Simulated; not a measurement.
# Zn2Al2Cs3, a composed functional: a self-consistent calculation at fixed positions

Program: an electronic-structure code (development build), plane waves with its own PAW datasets. The cell is a known structure type with other elements put in, then strained and with its atoms displaced. It was generated, and needn't be a real material.

## Input

Lengths are in Å, energies in eV and positions fractional. Keys for the starting density, mixing and convergence are left out.

```yaml
crystal:
  lattice:
    - [0.07687, -0.025983, 5.1189]
    - [4.283599, 0.003491, 0.064842]
    - [2.111509, 10.504356, -2.578163]
  atoms:
    - { symbol: Zn, position: [0.378619, 0.643154, 0.713961] }
    - { symbol: Zn, position: [0.638398, 0.355848, 0.294024] }
    - { symbol: Al, position: [0.43378, 0.006122, 0.870208] }
    - { symbol: Al, position: [0.56043, 0.946581, 0.149448] }
    - { symbol: Cs, position: [0.966449, 0.482311, 0.984223] }
    - { symbol: Cs, position: [0.149357, 0.870115, 0.376449] }
    - { symbol: Cs, position: [0.778797, 0.252431, 0.612855] }
kpoints:
  mp_grid: { grid: [4, 4, 2], shift: [0.0, 0.0, 0.5] }
magnetization:
  spin_polarized: false
scf:
  occupations: { method: fermi_dirac }
  lower_state_search: "off"
hamiltonian:
  pseudopotentials: { kind: paw }
  xc: { exchange: r2scan, correlation: pbe }
basis:
  ecutwfc: 500
```

## Result

- Free energy: -24783.4244 eV per cell, -3540.4892 eV per atom (its zero depends on the PAW datasets)
- Energy extrapolated to zero smearing: -24783.3444 eV per cell
- Valence electrons: 57
- k-points at the start of the run: 16
- Spin: not polarised

Electrons near each atom are the smooth valence density's integral over a sphere (radii in Å: Zn 1.40, Al 1.40, Cs 1.40). The spheres may overlap, only waves up to 11 Å⁻¹ are summed, and the values aren't ionic charges.

| Atom | Electrons |
|---|---|
| Zn 1 | 11.16 |
| Zn 2 | 11.19 |
| Al 3 | 1.87 |
| Al 4 | 1.88 |
| Cs 5 | 6.73 |
| Cs 6 | 6.74 |
| Cs 7 | 6.73 |

Long-wave Fourier components of the smooth valence density, as its integral over the cell times exp(-iG·r), in electrons:

| h k l | d, Å | Re | Im |
|---|---|---|---|
| 0 0 1 | 10.489 | -6.17 | 0.34 |
| 0 0 2 | 5.245 | -12.2 | 2.26 |
| 1 0 -1 | 4.983 | -4.77 | 1.46 |
| 1 0 0 | 4.960 | -7.41 | 2.92 |
| 0 1 1 | 4.197 | -11.4 | -1.84 |
| 0 1 0 | 4.194 | -11.2 | -1.50 |
| 1 0 -2 | 4.149 | 14.7 | -1.41 |
| 1 0 1 | 4.110 | 12.7 | -2.07 |
| 0 1 2 | 3.655 | 5.98 | 0.26 |
| 0 1 -1 | 3.649 | 6.91 | 3.60 |
| 0 0 3 | 3.496 | 19.6 | 0.93 |
| 1 1 0 | 3.334 | 20.1 | -3.43 |
| 1 0 -3 | 3.260 | 11.9 | 0.68 |
| 1 -1 -1 | 3.236 | 18.7 | 3.27 |

This state isn't known to be the ground state.
